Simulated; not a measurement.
# PdPtF6, PBE +U with spin-orbit coupling: a self-consistent calculation at fixed positions

Program: an electronic-structure code (development build), plane waves with its own PAW datasets. The cell matches entry 1538920 of the Crystallography Open Database, at 1.006 times its volume per atom.

## Input

Lengths are in Å, energies in eV and positions fractional. Keys for the starting density, mixing and convergence are left out.

```yaml
crystal:
  lattice:
    - [5.04887, 0.0, 0.0]
    - [-2.524435, 4.372454, 0.0]
    - [0.0, -2.914966, 4.782296]
  atoms:
    - { symbol: Pd, position: [0.0, 0.0, 0.0], spin: 1, spin_axis: [1.0, 0.0, 0.0] }
    - { symbol: Pt, position: [0.5, 0.0, 0.5] }
    - { symbol: F, position: [0.2743, 0.1651, 0.7361] }
    - { symbol: F, position: [0.571, 0.8453, 0.7361] }
    - { symbol: F, position: [0.8908, 0.4618, 0.7361] }
    - { symbol: F, position: [0.7257, 0.8349, 0.2639] }
    - { symbol: F, position: [0.429, 0.1547, 0.2639] }
    - { symbol: F, position: [0.1092, 0.5382, 0.2639] }
kpoints:
  mp_grid: { grid: [4, 5, 4], shift: [0.5, 0.5, 0.0] }
magnetization:
  noncollinear: true
  spin_orbit: true
scf:
  occupations: { method: fermi_dirac }
hamiltonian:
  pseudopotentials: { kind: paw_fr }
  xc: pbe
  hubbard:
    projectors: all-electron-ortho-atomic
    sites: [{ species: Pd, l: d, u_eff: 2.56 }]
basis:
  ecutwfc: 420
```

## Result

- Free energy: -24375.7289 eV per cell, -3046.9661 eV per atom (its zero depends on the PAW datasets)
- Energy extrapolated to zero smearing: -24375.7281 eV per cell
- Valence electrons: 78
- k-points at the start of the run: 40
- Spin: spinor wavefunctions
- Total spin moment of the cell: about (1.9, -0.1, 0.0) μB

Electrons near each atom are the smooth valence density's integral over a sphere (radii in Å: Pd 1.40, Pt 1.40, F 0.96). The spheres may overlap, only waves up to 11 Å⁻¹ are summed, and the values aren't ionic charges. The spin moments are the program's own, under a smooth weight round each atom that overlaps its neighbours', so an atom can show some of a neighbour's spin and they needn't add up to the total.

| Atom | Electrons | Spin moment (x, y, z), μB |
|---|---|---|
| Pd 1 | 16.83 | 1.33, -0.01, 0.00 |
| Pt 2 | 17.70 | 0.08, -0.04, 0.00 |
| F 3 | 6.72 | 0.11, -0.01, 0.00 |
| F 4 | 6.72 | 0.11, -0.01, 0.00 |
| F 5 | 6.72 | 0.11, -0.01, 0.00 |
| F 6 | 6.72 | 0.11, -0.01, 0.00 |
| F 7 | 6.72 | 0.11, -0.01, 0.00 |
| F 8 | 6.72 | 0.11, -0.01, 0.00 |

Eigenvalues of the Hubbard occupation matrices (spin and orbital together):

- Pd 1 4d: 0.25 0.25 0.97 0.97 0.99 0.99 0.99 0.99 0.99 0.99

Long-wave Fourier components of the smooth valence density, as its integral over the cell times exp(-iG·r), in electrons:

| h k l | d, Å | Re | Im |
|---|---|---|---|
| 0 0 1 | 4.782 | -2.79 | 0.00 |
| 0 1 -1 | 4.183 | -2.80 | 0.00 |
| 1 0 0 | 4.183 | -2.80 | 0.00 |
| 1 -1 0 | 4.183 | -2.80 | 0.00 |
| 0 1 0 | 3.734 | 26.7 | 0.00 |
| 1 0 -1 | 3.734 | 26.7 | 0.00 |
| 1 -1 1 | 3.734 | 26.7 | 0.00 |
| 1 0 1 | 2.773 | 20.0 | 0.00 |
| 1 -1 -1 | 2.773 | 20.0 | 0.00 |
| 0 1 -2 | 2.773 | 20.0 | 0.00 |
| 1 1 -1 | 2.524 | 4.61 | 0.00 |
| 1 -2 1 | 2.524 | 4.61 | 0.00 |
| 2 -1 0 | 2.524 | 4.61 | 0.00 |
| 0 1 1 | 2.399 | 3.53 | 0.00 |

This state isn't known to be the ground state.
